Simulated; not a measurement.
# Dy2C4, a composed functional: a self-consistent calculation at fixed positions

Program: an electronic-structure code (development build), plane waves with its own PAW datasets. The cell is a slab in vacuum. It was generated, and needn't be a real material.

## Input

Lengths are in Å, energies in eV and positions fractional. Keys for the starting density, mixing and convergence are left out.

```yaml
crystal:
  lattice:
    - [4.270603, 0.0, 0.0]
    - [1.81513, 3.34199, 0.0]
    - [0.0, 0.0, 22.29701822]
  atoms:
    - { symbol: Dy, position: [0.634714, 0.777823, 0.46613799] }
    - { symbol: Dy, position: [0.177698, 0.448199, 0.61878311] }
    - { symbol: C, position: [0.511561, 0.314251, 0.38121689] }
    - { symbol: C, position: [0.036153, 0.083533, 0.52611309] }
    - { symbol: C, position: [0.211674, 0.485185, 0.39829968] }
    - { symbol: C, position: [0.716108, 0.265081, 0.55448035] }
kpoints:
  mp_grid: { grid: [5, 5, 1], shift: [0.5, 0.0, 0.0] }
magnetization:
  spin_polarized: false
scf:
  occupations: { method: cold, width: 0.1363 }
  lower_state_search: "off"
hamiltonian:
  pseudopotentials: { kind: paw }
  xc: { exchange: b88, correlation: lyp }
efield:
  axis: 3
  dipole_correction: true
  amplitude: -0.082
basis:
  ecutwfc: 420
```

## Result

- Free energy: -22251.4363 eV per cell, -3708.5727 eV per atom (its zero depends on the PAW datasets)
- Energy extrapolated to zero smearing: -22251.3894 eV per cell
- Valence electrons: 56
- k-points at the start of the run: 13
- Spin: not polarised

Electrons near each atom are the smooth valence density's integral over a sphere (radii in Å: Dy 1.40, C 1.06). The spheres may overlap, only waves up to 11 Å⁻¹ are summed, and the values aren't ionic charges.

| Atom | Electrons |
|---|---|
| Dy 1 | 17.74 |
| Dy 2 | 17.83 |
| C 3 | 4.25 |
| C 4 | 4.03 |
| C 5 | 4.30 |
| C 6 | 4.05 |

Long-wave Fourier components of the smooth valence density, as its integral over the cell times exp(-iG·r), in electrons:

| h k l | d, Å | Re | Im |
|---|---|---|---|
| 0 0 1 | 22.297 | -47.5 | 6.10 |
| 0 0 2 | 11.149 | 26.9 | -7.25 |
| 0 0 3 | 7.432 | -4.93 | 2.04 |
| 0 0 4 | 5.574 | -8.46 | 6.89 |
| 0 0 5 | 4.459 | 9.62 | -14.9 |
| 1 0 0 | 3.753 | -3.22 | -2.60 |
| 0 0 6 | 3.716 | -1.95 | 18.4 |
| 1 0 1 | 3.701 | 12.7 | 7.02 |
| 1 0 -1 | 3.701 | -4.64 | -8.81 |
| 1 0 2 | 3.557 | -19.1 | -3.22 |
| 1 0 -2 | 3.557 | 7.12 | 21.6 |
| 1 1 0 | 3.442 | -16.4 | 6.00 |
| 1 1 1 | 3.401 | 9.02 | -5.58 |
| 1 1 -1 | 3.401 | 18.7 | 0.71 |

This state isn't known to be the ground state.
